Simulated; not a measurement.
# CaRe2Ge2, PBE: a self-consistent calculation at fixed positions

Program: an electronic-structure code (development build), plane waves with its own PAW datasets. The cell is a known structure type with other elements put in, at an estimated volume. It was generated, and needn't be a real material.

## Input

Lengths are in Å, energies in eV and positions fractional. Keys for the starting density, mixing and convergence are left out.

```yaml
crystal:
  lattice:
    - [0.0, 4.254281, 0.0]
    - [4.254281, 0.0, 0.0]
    - [2.127141, 2.127141, -4.912111]
  atoms:
    - { symbol: Ca, position: [0.0, 0.0, 0.0] }
    - { symbol: Re, position: [0.75, 0.25, 0.5] }
    - { symbol: Re, position: [0.25, 0.75, 0.5] }
    - { symbol: Ge, position: [0.379, 0.379, 0.242] }
    - { symbol: Ge, position: [0.621, 0.621, 0.758] }
kpoints:
  mp_grid: { grid: [5, 5, 4], shift: [0.5, 0.5, 0.0] }
magnetization:
  spin_polarized: false
scf:
  occupations: { method: gaussian, width: 0.0461 }
  lower_state_search: "off"
hamiltonian:
  pseudopotentials: { kind: paw }
  xc: pbe
basis:
  ecutwfc: 420
```

## Result

- Free energy: -32142.5482 eV per cell, -6428.5096 eV per atom (its zero depends on the PAW datasets)
- Energy extrapolated to zero smearing: -32142.5434 eV per cell
- Valence electrons: 68
- k-points at the start of the run: 33
- Spin: not polarised

Electrons near each atom are the smooth valence density's integral over a sphere (radii in Å: Ca 1.40, Re 1.40, Ge 1.40). The spheres may overlap, only waves up to 11 Å⁻¹ are summed, and the values aren't ionic charges.

| Atom | Electrons |
|---|---|
| Ca 1 | 8.51 |
| Re 2 | 13.81 |
| Re 3 | 13.81 |
| Ge 4 | 13.67 |
| Ge 5 | 13.67 |

Long-wave Fourier components of the smooth valence density, as its integral over the cell times exp(-iG·r), in electrons:

| h k l | d, Å | Re | Im |
|---|---|---|---|
| 0 0 1 | 4.912 | -14.8 | 0.00 |
| 0 1 0 | 3.904 | -9.17 | 0.00 |
| 1 0 0 | 3.904 | -9.17 | 0.00 |
| 0 1 1 | 3.904 | -9.17 | 0.00 |
| 1 0 1 | 3.904 | -9.17 | 0.00 |
| 1 1 1 | 3.008 | 8.52 | 0.00 |
| 1 -1 0 | 3.008 | 8.52 | 0.00 |
| 0 1 -1 | 2.595 | 16.5 | 0.00 |
| 1 0 -1 | 2.595 | 16.5 | 0.00 |
| 0 1 2 | 2.595 | 16.5 | 0.00 |
| 1 0 2 | 2.595 | 16.5 | 0.00 |
| 1 1 0 | 2.565 | 19.3 | 0.00 |
| 1 -1 1 | 2.565 | 19.3 | 0.00 |
| 1 -1 -1 | 2.565 | 19.3 | 0.00 |

This state isn't known to be the ground state.
